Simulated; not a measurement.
# P2Sr2Ag2, a composed functional: a self-consistent calculation at fixed positions

Program: an electronic-structure code (development build), plane waves with its own PAW datasets. The cell is strained, with displaced atoms. It was generated, and needn't be a real material.

## Input

Lengths are in Å, energies in eV and positions fractional. Keys for the starting density, mixing and convergence are left out.

```yaml
crystal:
  lattice:
    - [4.429023, 0.158902, 0.037465]
    - [-2.076898, 3.660275, -0.066265]
    - [0.069934, -0.102452, 8.303438]
  atoms:
    - { symbol: P, position: [0.34005, 0.665752, 0.259015] }
    - { symbol: P, position: [0.679171, 0.331684, 0.755651] }
    - { symbol: Sr, position: [0.995542, 0.992011, 0.007016] }
    - { symbol: Sr, position: [0.9927, 0.97489, 0.503475] }
    - { symbol: Ag, position: [0.341077, 0.676673, 0.744542] }
    - { symbol: Ag, position: [0.655568, 0.337504, 0.24783] }
kpoints:
  mp_grid: { grid: [5, 5, 2], shift: [0.5, 0.0, 0.0] }
magnetization:
  spin_polarized: false
scf:
  occupations: { method: fermi_dirac }
  lower_state_search: "off"
hamiltonian:
  pseudopotentials: { kind: paw }
  xc:
    exchange: { pbe: { weight: 1.0, kappa: 0.595, mu: 0.1325 } }
    correlation: { pbe: { weight: 1.0, beta: 0.0747 } }
basis:
  ecutwfc: 420
```

## Result

- Free energy: -23485.3844 eV per cell, -3914.2307 eV per atom (its zero depends on the PAW datasets)
- Energy extrapolated to zero smearing: -23485.3798 eV per cell
- Valence electrons: 68
- k-points at the start of the run: 26
- Spin: not polarised

Electrons near each atom are the smooth valence density's integral over a sphere (radii in Å: P 1.39, Sr 1.40, Ag 1.40). The spheres may overlap, only waves up to 11 Å⁻¹ are summed, and the values aren't ionic charges.

| Atom | Electrons |
|---|---|
| P 1 | 4.55 |
| P 2 | 4.51 |
| Sr 3 | 8.05 |
| Sr 4 | 8.06 |
| Ag 5 | 18.21 |
| Ag 6 | 18.24 |

Long-wave Fourier components of the smooth valence density, as the integral over the cell of the density times exp(-iG·r), in electrons:

| h k l | d, Å | Re | Im |
|---|---|---|---|
| 0 0 1 | 8.300 | -0.47 | -0.19 |
| 0 0 2 | 4.150 | -23.6 | -1.74 |
| 1 0 0 | 3.930 | -6.94 | 0.45 |
| 0 1 0 | 3.732 | -5.11 | 1.82 |
| 1 -1 0 | 3.687 | -4.58 | -1.32 |
| 1 0 1 | 3.556 | 19.3 | 1.07 |
| 1 0 -1 | 3.549 | -18.9 | 0.28 |
| 0 1 -1 | 3.437 | 20.2 | -2.35 |
| 1 -1 1 | 3.405 | -20.1 | -2.02 |
| 0 1 1 | 3.371 | -19.7 | -0.35 |
| 1 -1 -1 | 3.335 | 20.3 | 1.41 |
| 1 0 2 | 2.857 | 23.1 | 0.26 |
| 1 0 -2 | 2.850 | 23.8 | 0.43 |
| 0 1 -2 | 2.811 | 21.0 | 0.55 |

This state isn't known to be the ground state.
